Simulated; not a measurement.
# Th2Ti4O12, PBE +U: a self-consistent calculation at fixed positions

Program: an electronic-structure code (development build), plane waves with its own PAW datasets. The cell matches entry 9006639 of the Crystallography Open Database, at 1.013 times its volume per atom.

## Input

Lengths are in Å, energies in eV and positions fractional. Keys for the starting density, mixing and convergence are left out.

```yaml
crystal:
  lattice:
    - [9.85737108, 0.0, 0.0]
    - [8.33317483, -1.91984706, -6.18761466]
    - [8.33317483, 1.91984706, -6.18761466]
  atoms:
    - { symbol: Th, position: [0.0, 0.0, 0.0] }
    - { symbol: Th, position: [0.5, 0.5, 0.5] }
    - { symbol: Ti, position: [0.021, 0.8026, 0.8026] }
    - { symbol: Ti, position: [0.521, 0.3026, 0.3026] }
    - { symbol: Ti, position: [0.479, 0.6974, 0.6974] }
    - { symbol: Ti, position: [0.979, 0.1974, 0.1974] }
    - { symbol: O, position: [0.1375, 0.8425, 0.8425] }
    - { symbol: O, position: [0.6375, 0.3425, 0.3425] }
    - { symbol: O, position: [0.3625, 0.6575, 0.6575] }
    - { symbol: O, position: [0.8625, 0.1575, 0.1575] }
    - { symbol: O, position: [0.2175, 0.4425, 0.4425] }
    - { symbol: O, position: [0.7175, 0.9425, 0.9425] }
    - { symbol: O, position: [0.2825, 0.0575, 0.0575] }
    - { symbol: O, position: [0.7825, 0.5575, 0.5575] }
    - { symbol: O, position: [0.488, 0.795, 0.795] }
    - { symbol: O, position: [0.988, 0.295, 0.295] }
    - { symbol: O, position: [0.012, 0.705, 0.705] }
    - { symbol: O, position: [0.512, 0.205, 0.205] }
kpoints:
  mp_grid: { grid: [3, 5, 5], shift: [0.0, 0.0, 0.0] }
magnetization:
  spin_polarized: false
scf:
  occupations: { method: fermi_dirac }
hamiltonian:
  pseudopotentials: { kind: paw }
  xc: pbe
  hubbard:
    projectors: all-electron-ortho-atomic
    sites: [{ species: Ti, l: d, u_eff: 5.03 }]
basis:
  ecutwfc: 420
```

## Result

- Free energy: -43288.6518 eV per cell, -2404.9251 eV per atom (its zero depends on the PAW datasets)
- Energy extrapolated to zero smearing: -43288.6518 eV per cell
- Valence electrons: 144
- k-points at the start of the run: 24
- Spin: not polarised

Electrons near each atom are the smooth valence density's integral over a sphere (radii in Å: Th 1.40, Ti 1.40, O 0.95). The spheres may overlap, only waves up to 11 Å⁻¹ are summed, and the values aren't ionic charges.

| Atom | Electrons |
|---|---|
| Th 1 | 8.61 |
| Th 2 | 8.61 |
| Ti 3 | 11.90 |
| Ti 4 | 11.90 |
| Ti 5 | 11.90 |
| Ti 6 | 11.90 |
| O 7 | 5.80 |
| O 8 | 5.80 |
| O 9 | 5.80 |
| O 10 | 5.80 |
| O 11 | 5.78 |
| O 12 | 5.78 |
| O 13 | 5.78 |
| O 14 | 5.78 |
| O 15 | 5.78 |
| O 16 | 5.78 |
| O 17 | 5.78 |
| O 18 | 5.78 |

Eigenvalues of the Hubbard occupation matrices (for one spin):

- Ti 3 3d: 0.14 0.15 0.16 0.28 0.31
- Ti 4 3d: 0.14 0.15 0.16 0.28 0.31
- Ti 5 3d: 0.14 0.15 0.16 0.28 0.31
- Ti 6 3d: 0.14 0.15 0.16 0.28 0.31

Long-wave Fourier components of the smooth valence density, as its integral over the cell times exp(-iG·r), in electrons:

| h k l | d, Å | Re | Im |
|---|---|---|---|
| 0 1 1 | 6.188 | -25.8 | 0.00 |
| 2 2 2 | 4.786 | 18.8 | 0.00 |
| 2 1 1 | 4.318 | -16.0 | 0.00 |
| 1 0 1 | 3.509 | 29.1 | 0.00 |
| 1 1 0 | 3.509 | 29.1 | 0.00 |
| 2 3 3 | 3.411 | 35.7 | 0.00 |
| 1 2 1 | 3.346 | -33.1 | 0.00 |
| 1 1 2 | 3.346 | -33.1 | 0.00 |
| 0 2 2 | 3.094 | 12.8 | 0.00 |
| 2 0 0 | 2.938 | 32.8 | 0.00 |
| 1 -1 0 | 2.824 | 3.95 | 0.00 |
| 1 0 -1 | 2.824 | 3.95 | 0.00 |
| 1 3 2 | 2.585 | -10.2 | 0.00 |
| 1 2 3 | 2.585 | -10.2 | 0.00 |

This state isn't known to be the ground state.
